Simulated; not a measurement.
# Tb4Ge4, PBE +U: a self-consistent calculation at fixed positions

Program: an electronic-structure code (development build), plane waves with its own PAW datasets. The cell is strained, with displaced atoms. It was generated, and needn't be a real material.

## Input

Lengths are in Å, energies in eV and positions fractional. Keys for the starting density, mixing and convergence are left out.

```yaml
crystal:
  lattice:
    - [4.457269, 0.011884, -0.034771]
    - [2.245659, -5.459818, -4.011926]
    - [-2.181979, 5.504893, -4.038518]
  atoms:
    - { symbol: Tb, position: [0.131601, 0.735964, 0.009117], spin: 6.0 }
    - { symbol: Tb, position: [0.144975, 0.248745, 0.52609], spin: 6.0 }
    - { symbol: Tb, position: [0.877081, 0.773967, 0.475019], spin: 6.0 }
    - { symbol: Tb, position: [0.844462, 0.272546, 0.001234], spin: 6.0 }
    - { symbol: Ge, position: [0.470224, 0.446581, 0.318428] }
    - { symbol: Ge, position: [0.428285, 0.939816, 0.796659] }
    - { symbol: Ge, position: [0.580878, 0.052349, 0.207398] }
    - { symbol: Ge, position: [0.603599, 0.543318, 0.714492] }
kpoints:
  mp_grid: { grid: [4, 3, 3], shift: [0.0, 0.5, 0.5] }
magnetization:
  spin_polarized: true
scf:
  occupations: { method: cold, width: 0.0114 }
hamiltonian:
  pseudopotentials: { kind: paw }
  xc: pbe
  hubbard:
    projectors: all-electron-ortho-atomic
    sites: [{ species: Tb, l: f, u_eff: 6.25 }]
basis:
  ecutwfc: 420
```

## Result

- Free energy: -56959.6485 eV per cell, -7119.9561 eV per atom (its zero depends on the PAW datasets)
- Energy extrapolated to zero smearing: -56959.6485 eV per cell
- Valence electrons: 132
- k-points at the start of the run: 19
- Spin: collinear
- Total spin moment of the cell: about 25.6 μB

Electrons near each atom are the smooth valence density's integral over a sphere (radii in Å: Tb 1.40, Ge 1.40). The spheres may overlap, only waves up to 11 Å⁻¹ are summed, and the values aren't ionic charges. The spin moments are the program's own, from other spheres that don't overlap.

| Atom | Electrons | Spin moment, μB |
|---|---|---|
| Tb 1 | 16.67 | 6.16 |
| Tb 2 | 16.68 | 6.15 |
| Tb 3 | 16.65 | 6.16 |
| Tb 4 | 16.66 | 6.15 |
| Ge 5 | 13.07 | -0.02 |
| Ge 6 | 13.00 | -0.02 |
| Ge 7 | 13.03 | -0.02 |
| Ge 8 | 13.07 | -0.03 |

Long-wave Fourier components of the smooth valence density, as its integral over the cell times exp(-iG·r), in electrons:

| h k l | d, Å | Re | Im |
|---|---|---|---|
| 0 0 1 | 6.526 | -0.68 | -0.21 |
| 0 1 0 | 6.457 | -1.59 | -0.28 |
| 0 1 -1 | 5.488 | 17.0 | 3.01 |
| 1 0 0 | 4.137 | -3.97 | 5.34 |
| 1 1 -1 | 4.122 | -4.55 | 1.12 |
| 0 1 1 | 4.025 | -1.38 | -0.05 |
| 1 1 0 | 3.925 | 2.03 | 0.36 |
| 1 0 -1 | 3.873 | -4.17 | 1.59 |
| 0 1 -2 | 3.345 | 4.57 | 1.42 |
| 0 2 -1 | 3.317 | 0.15 | -4.44 |
| 0 0 2 | 3.263 | 14.2 | 2.04 |
| 0 2 0 | 3.228 | -15.1 | 6.50 |
| 1 0 1 | 3.208 | 3.74 | 2.06 |
| 1 2 -1 | 3.178 | 0.84 | -7.28 |

This state isn't known to be the ground state. An open f shell has many self-consistent states, and a run often ends in a higher one.
